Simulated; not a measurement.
# Si2PbBiSc, PBE: a self-consistent calculation at fixed positions

Program: an electronic-structure code (development build), plane waves with its own PAW datasets. The cell is a crystal's, with a point defect. It was generated, and needn't be a real material.

## Input

Lengths are in Å, energies in eV and positions fractional. Keys for the starting density, mixing and convergence are left out.

```yaml
crystal:
  lattice:
    - [0.011635, 4.319878, 0.004384]
    - [4.364828, 0.011635, -0.026302]
    - [2.221609, 2.160193, -5.463012]
  atoms:
    - { symbol: Si, position: [0.359204, 0.365282, 0.240505] }
    - { symbol: Si, position: [0.632167, 0.55104, 0.8015] }
    - { symbol: Pb, position: [0.714941, 0.244176, 0.541539] }
    - { symbol: Bi, position: [0.226433, 0.726533, 0.509547] }
    - { symbol: Sc, position: [0.00434, 0.020752, 0.999012] }
kpoints:
  mp_grid: { grid: [5, 5, 4], shift: [0.5, 0.5, 0.0] }
magnetization:
  spin_polarized: false
scf:
  occupations: { method: fermi_dirac }
  lower_state_search: "off"
hamiltonian:
  pseudopotentials: { kind: paw }
  xc: pbe
basis:
  ecutwfc: 420
```

## Result

- Free energy: -27705.8305 eV per cell, -5541.1661 eV per atom (its zero depends on the PAW datasets)
- Energy extrapolated to zero smearing: -27705.7686 eV per cell
- Valence electrons: 48
- k-points at the start of the run: 51
- Spin: not polarised

Electrons near each atom are the smooth valence density's integral over a sphere (radii in Å: Si 1.40, Pb 1.40, Bi 1.40, Sc 1.40). The spheres may overlap, only waves up to 11 Å⁻¹ are summed, and the values aren't ionic charges.

| Atom | Electrons |
|---|---|
| Si 1 | 3.50 |
| Si 2 | 3.67 |
| Pb 3 | 12.42 |
| Bi 4 | 13.17 |
| Sc 5 | 9.38 |

Long-wave Fourier components of the smooth valence density, as its integral over the cell times exp(-iG·r), in electrons:

| h k l | d, Å | Re | Im |
|---|---|---|---|
| 0 0 1 | 5.452 | -12.8 | 3.56 |
| 0 1 1 | 4.069 | 7.92 | -2.18 |
| 0 1 0 | 4.035 | 3.27 | -1.45 |
| 1 0 0 | 4.019 | 4.50 | -0.99 |
| 1 0 1 | 4.013 | 2.97 | 0.76 |
| 1 1 1 | 3.079 | -6.94 | -2.50 |
| 1 -1 0 | 3.062 | -7.13 | -1.25 |
| 0 1 2 | 2.810 | 3.47 | 0.46 |
| 1 0 -1 | 2.784 | 8.64 | 0.95 |
| 1 0 2 | 2.778 | 8.61 | -0.86 |
| 0 1 -1 | 2.776 | 5.84 | -1.08 |
| 0 0 2 | 2.726 | 17.3 | -3.72 |
| 1 1 2 | 2.689 | 19.2 | -1.31 |
| 1 -1 -1 | 2.681 | 18.3 | 3.82 |

This state isn't known to be the ground state.
